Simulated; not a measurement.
# Be, r2SCAN: a self-consistent calculation at fixed positions

Program: an electronic-structure code (development build), plane waves with its own PAW datasets. The cell is a known structure type with other elements put in, at an estimated volume. It was generated, and needn't be a real material.

## Input

Lengths are in Å, energies in eV and positions fractional. Keys for the starting density, mixing and convergence are left out.

```yaml
crystal:
  lattice:
    - [-1.26342, 1.26342, 1.26342]
    - [1.26342, -1.26342, 1.26342]
    - [1.26342, 1.26342, -1.26342]
  atoms:
    - { symbol: Be, position: [0.0, 0.0, 0.0] }
kpoints:
  mp_grid: { grid: [10, 10, 10], shift: [0.5, 0.5, 0.5] }
magnetization:
  spin_polarized: false
scf:
  occupations: { method: gaussian, width: 0.0164 }
  lower_state_search: "off"
hamiltonian:
  pseudopotentials: { kind: paw }
  xc: r2scan
basis:
  ecutwfc: 500
```

## Result

- Free energy: -93.2403 eV per cell, -93.2403 eV per atom (its zero depends on the PAW datasets)
- Energy extrapolated to zero smearing: -93.2402 eV per cell
- Valence electrons: 2
- k-points at the start of the run: 44
- Spin: not polarised

Electrons near each atom are the smooth valence density's integral over a sphere (radii in Å: Be 1.31). The spheres may overlap, only waves up to 11 Å⁻¹ are summed, and the values aren't ionic charges.

| Atom | Electrons |
|---|---|
| Be 1 | 2.34 |

Long-wave Fourier components of the smooth valence density, as its integral over the cell times exp(-iG·r), in electrons:

| h k l | d, Å | Re | Im |
|---|---|---|---|
| 0 0 1 | 1.787 | -0.04 | 0.00 |
| 0 1 0 | 1.787 | -0.04 | 0.00 |
| 0 1 -1 | 1.787 | -0.04 | 0.00 |
| 1 0 0 | 1.787 | -0.04 | 0.00 |
| 1 0 -1 | 1.787 | -0.04 | 0.00 |
| 1 -1 0 | 1.787 | -0.04 | 0.00 |
| 1 1 -1 | 1.263 | -0.04 | 0.00 |
| 1 -1 1 | 1.263 | -0.04 | 0.00 |
| 1 -1 -1 | 1.263 | -0.04 | 0.00 |
| 0 2 -1 | 1.032 | -0.02 | 0.00 |
| 1 1 0 | 1.032 | -0.02 | 0.00 |
| 1 1 -2 | 1.032 | -0.02 | 0.00 |
| 2 0 -1 | 1.032 | -0.02 | 0.00 |
| 2 -1 0 | 1.032 | -0.02 | 0.00 |

This state isn't known to be the ground state.
